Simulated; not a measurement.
# Co4Sb4S4, r2SCAN: a self-consistent calculation at fixed positions

Program: an electronic-structure code (development build), plane waves with its own PAW datasets. The cell is a known structure type with other elements put in, at an estimated volume. It was generated, and needn't be a real material.

## Input

Lengths are in Å, energies in eV and positions fractional. Keys for the starting density, mixing and convergence are left out.

```yaml
crystal:
  lattice:
    - [5.883325, 0.0, 0.0]
    - [0.0, 5.883325, 0.0]
    - [0.0, 0.0, 5.883325]
  atoms:
    - { symbol: Co, position: [0.9933, 0.2612, 0.0022] }
    - { symbol: Co, position: [0.0067, 0.7388, 0.5022] }
    - { symbol: Co, position: [0.5067, 0.2612, 0.5022] }
    - { symbol: Co, position: [0.4933, 0.7388, 0.0022] }
    - { symbol: Sb, position: [0.3776, 0.6276, 0.3776] }
    - { symbol: Sb, position: [0.6224, 0.3724, 0.8776] }
    - { symbol: Sb, position: [0.1224, 0.6276, 0.8776] }
    - { symbol: Sb, position: [0.8776, 0.3724, 0.3776] }
    - { symbol: S, position: [0.6224, 0.8724, 0.6224] }
    - { symbol: S, position: [0.3776, 0.1276, 0.1224] }
    - { symbol: S, position: [0.8776, 0.8724, 0.1224] }
    - { symbol: S, position: [0.1224, 0.1276, 0.6224] }
kpoints:
  mp_grid: { grid: [3, 3, 3], shift: [0.5, 0.5, 0.5] }
magnetization:
  spin_polarized: false
scf:
  occupations: { method: cold, width: 0.0762 }
  lower_state_search: "off"
hamiltonian:
  pseudopotentials: { kind: paw }
  xc: r2scan
basis:
  ecutwfc: 500
```

## Result

- Free energy: -50148.6328 eV per cell, -4179.0527 eV per atom (its zero depends on the PAW datasets)
- Energy extrapolated to zero smearing: -50148.6328 eV per cell
- Valence electrons: 152
- k-points at the start of the run: 8
- Spin: not polarised

Electrons near each atom are the smooth valence density's integral over a sphere (radii in Å: Co 1.39, Sb 1.40, S 1.32). The spheres may overlap, only waves up to 11 Å⁻¹ are summed, and the values aren't ionic charges.

| Atom | Electrons |
|---|---|
| Co 1 | 17.05 |
| Co 2 | 17.05 |
| Co 3 | 17.05 |
| Co 4 | 17.05 |
| Sb 5 | 13.35 |
| Sb 6 | 13.35 |
| Sb 7 | 13.35 |
| Sb 8 | 13.35 |
| S 9 | 5.35 |
| S 10 | 5.35 |
| S 11 | 5.35 |
| S 12 | 5.35 |

Long-wave Fourier components of the smooth valence density, as the integral over the cell of the density times exp(-iG·r), in electrons:

| h k l | d, Å | Re | Im |
|---|---|---|---|
| 0 1 0 | 5.883 | -26.4 | 0.00 |
| 1 1 0 | 4.160 | 16.8 | 0.00 |
| 1 -1 0 | 4.160 | -16.8 | 0.00 |
| 1 1 1 | 3.397 | -10.2 | -34.4 |
| 1 1 -1 | 3.397 | 10.2 | -34.4 |
| 1 -1 1 | 3.397 | 10.2 | 34.4 |
| 1 -1 -1 | 3.397 | -10.2 | 34.4 |
| 0 0 2 | 2.942 | 51.6 | 23.3 |
| 0 2 0 | 2.942 | -51.0 | 0.00 |
| 2 0 0 | 2.942 | 51.4 | 0.00 |
| 0 1 2 | 2.631 | -4.17 | -27.4 |
| 0 1 -2 | 2.631 | -4.17 | 27.4 |
| 1 2 0 | 2.631 | -27.9 | 0.00 |
| 1 -2 0 | 2.631 | 27.9 | 0.00 |

This state isn't known to be the ground state. Spin polarisation was switched off, and a magnetic state may lie much lower.
